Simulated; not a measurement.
# Ba2Zn2CPCl2, r2SCAN: a self-consistent calculation at fixed positions

Program: an electronic-structure code (development build), plane waves with its own PAW datasets. The cell is a crystal's, with a point defect. It was generated, and needn't be a real material.

## Input

Lengths are in Å, energies in eV and positions fractional. Keys for the starting density, mixing and convergence are left out.

```yaml
crystal:
  lattice:
    - [4.20909, -0.071578, -0.140126]
    - [-0.071578, 4.42041, 0.005911]
    - [-0.318847, 0.013449, 10.039277]
  atoms:
    - { symbol: Ba, position: [0.218458, 0.261828, 0.323927] }
    - { symbol: Ba, position: [0.745702, 0.759697, 0.67962] }
    - { symbol: Zn, position: [0.26734, 0.738434, 0.000873] }
    - { symbol: Zn, position: [0.734425, 0.232764, 0.984856] }
    - { symbol: C, position: [0.734494, 0.723069, 0.153761] }
    - { symbol: P, position: [0.29, 0.232121, 0.834977] }
    - { symbol: Cl, position: [0.237652, 0.748421, 0.50168] }
    - { symbol: Cl, position: [0.734021, 0.258285, 0.483818] }
kpoints:
  mp_grid: { grid: [4, 4, 2], shift: [0.5, 0.5, 0.5] }
magnetization:
  spin_polarized: false
scf:
  occupations: { method: fermi_dirac }
  lower_state_search: "off"
hamiltonian:
  pseudopotentials: { kind: paw }
  xc: r2scan
basis:
  ecutwfc: 500
```

## Result

- Free energy: -21762.3173 eV per cell, -2720.2897 eV per atom (its zero depends on the PAW datasets)
- Energy extrapolated to zero smearing: -21762.2433 eV per cell
- Valence electrons: 67
- k-points at the start of the run: 16
- Spin: not polarised

Electrons near each atom are the smooth valence density's integral over a sphere (radii in Å: Ba 1.40, Zn 1.40, C 1.06, P 1.39, Cl 1.28). The spheres may overlap, only waves up to 11 Å⁻¹ are summed, and the values aren't ionic charges.

| Atom | Electrons |
|---|---|
| Ba 1 | 7.48 |
| Ba 2 | 7.44 |
| Zn 3 | 10.96 |
| Zn 4 | 11.07 |
| C 5 | 3.15 |
| P 6 | 4.39 |
| Cl 7 | 6.44 |
| Cl 8 | 6.46 |

Long-wave Fourier components of the smooth valence density, as its integral over the cell times exp(-iG·r), in electrons:

| h k l | d, Å | Re | Im |
|---|---|---|---|
| 0 0 1 | 10.023 | 6.61 | 1.29 |
| 0 0 2 | 5.012 | 20.5 | 2.96 |
| 0 1 0 | 4.419 | -0.22 | -0.01 |
| 1 0 0 | 4.201 | -2.26 | 0.21 |
| 0 1 1 | 4.045 | -3.44 | 1.87 |
| 0 1 -1 | 4.042 | 4.54 | -1.13 |
| 1 0 -1 | 3.967 | 1.88 | 1.83 |
| 1 0 1 | 3.788 | -7.12 | -1.04 |
| 0 0 3 | 3.341 | 12.7 | 0.44 |
| 1 0 -2 | 3.328 | -9.95 | -0.54 |
| 0 1 2 | 3.316 | 13.5 | 0.63 |
| 0 1 -2 | 3.313 | -13.3 | -0.05 |
| 1 0 2 | 3.121 | 5.07 | -0.14 |
| 1 -1 0 | 3.096 | -13.1 | 1.21 |

This state isn't known to be the ground state.
